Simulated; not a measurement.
# Ga6Tl2H6, a composed functional: a self-consistent calculation at fixed positions

Program: an electronic-structure code (development build), plane waves with its own PAW datasets. The cell is a known structure type with other elements put in, at an estimated volume, with no exact symmetry. It was generated, and needn't be a real material.

## Input

Lengths are in Å, energies in eV and positions fractional. Keys for the starting density, mixing and convergence are left out.

```yaml
crystal:
  lattice:
    - [-0.04282124, 4.9045734, 4.95401525]
    - [4.86649926, 0.0123212, 4.89887281]
    - [4.87207826, 4.85500995, 0.00674221]
  atoms:
    - { symbol: Ga, position: [0.865166, 0.130449, 0.142745] }
    - { symbol: Ga, position: [0.17284, 0.876091, 0.110498] }
    - { symbol: Ga, position: [0.147774, 0.857388, 0.863735] }
    - { symbol: Ga, position: [0.849309, 0.139093, 0.867737] }
    - { symbol: Ga, position: [0.149376, 0.165149, 0.858156] }
    - { symbol: Ga, position: [0.879807, 0.874741, 0.141269] }
    - { symbol: Tl, position: [0.251561, 0.236445, 0.261633] }
    - { symbol: Tl, position: [0.758084, 0.76387, 0.710798] }
    - { symbol: H, position: [0.742793, 0.251085, 0.260089] }
    - { symbol: H, position: [0.275813, 0.715498, 0.266361] }
    - { symbol: H, position: [0.266537, 0.746015, 0.721989] }
    - { symbol: H, position: [0.761945, 0.263559, 0.715007] }
    - { symbol: H, position: [0.270402, 0.266387, 0.73693] }
    - { symbol: H, position: [0.726865, 0.739792, 0.267565] }
kpoints:
  mp_grid: { grid: [3, 3, 3], shift: [0.0, 0.5, 0.5] }
magnetization:
  spin_polarized: false
scf:
  occupations: { method: fermi_dirac }
  lower_state_search: "off"
hamiltonian:
  pseudopotentials: { kind: paw }
  xc: { exchange: slater, correlation: pbe }
basis:
  ecutwfc: 420
```

## Result

- Free energy: -44192.1481 eV per cell, -3156.5820 eV per atom (its zero depends on the PAW datasets)
- Energy extrapolated to zero smearing: -44192.1479 eV per cell
- Valence electrons: 110
- k-points at the start of the run: 14
- Spin: not polarised

Electrons near each atom are the smooth valence density's integral over a sphere (radii in Å: Ga 1.40, Tl 1.40, H 0.66). The spheres may overlap, only waves up to 11 Å⁻¹ are summed, and the values aren't ionic charges.

| Atom | Electrons |
|---|---|
| Ga 1 | 15.48 |
| Ga 2 | 14.94 |
| Ga 3 | 14.65 |
| Ga 4 | 14.59 |
| Ga 5 | 14.40 |
| Ga 6 | 15.49 |
| Tl 7 | 11.08 |
| Tl 8 | 11.10 |
| H 9 | 0.97 |
| H 10 | 0.82 |
| H 11 | 0.86 |
| H 12 | 0.92 |
| H 13 | 1.06 |
| H 14 | 0.70 |

Long-wave Fourier components of the smooth valence density, as its integral over the cell times exp(-iG·r), in electrons:

| h k l | d, Å | Re | Im |
|---|---|---|---|
| 1 0 0 | 5.710 | 42.0 | -2.84 |
| 1 1 1 | 5.644 | 43.9 | -4.13 |
| 0 0 1 | 5.633 | 41.9 | 0.54 |
| 0 1 0 | 5.625 | 46.0 | -1.94 |
| 1 1 0 | 4.923 | 22.2 | -1.22 |
| 0 1 1 | 4.890 | 22.9 | -3.98 |
| 1 0 1 | 4.873 | 22.2 | -4.30 |
| 1 0 -1 | 3.486 | 25.9 | -4.22 |
| 2 1 1 | 3.485 | 23.8 | 1.13 |
| 1 -1 0 | 3.465 | 25.2 | 0.94 |
| 1 2 1 | 3.453 | 27.2 | 0.42 |
| 0 1 -1 | 3.442 | 28.5 | 0.39 |
| 1 1 2 | 3.439 | 27.1 | -2.21 |
| 2 1 0 | 2.984 | 1.21 | 3.21 |

This state isn't known to be the ground state.
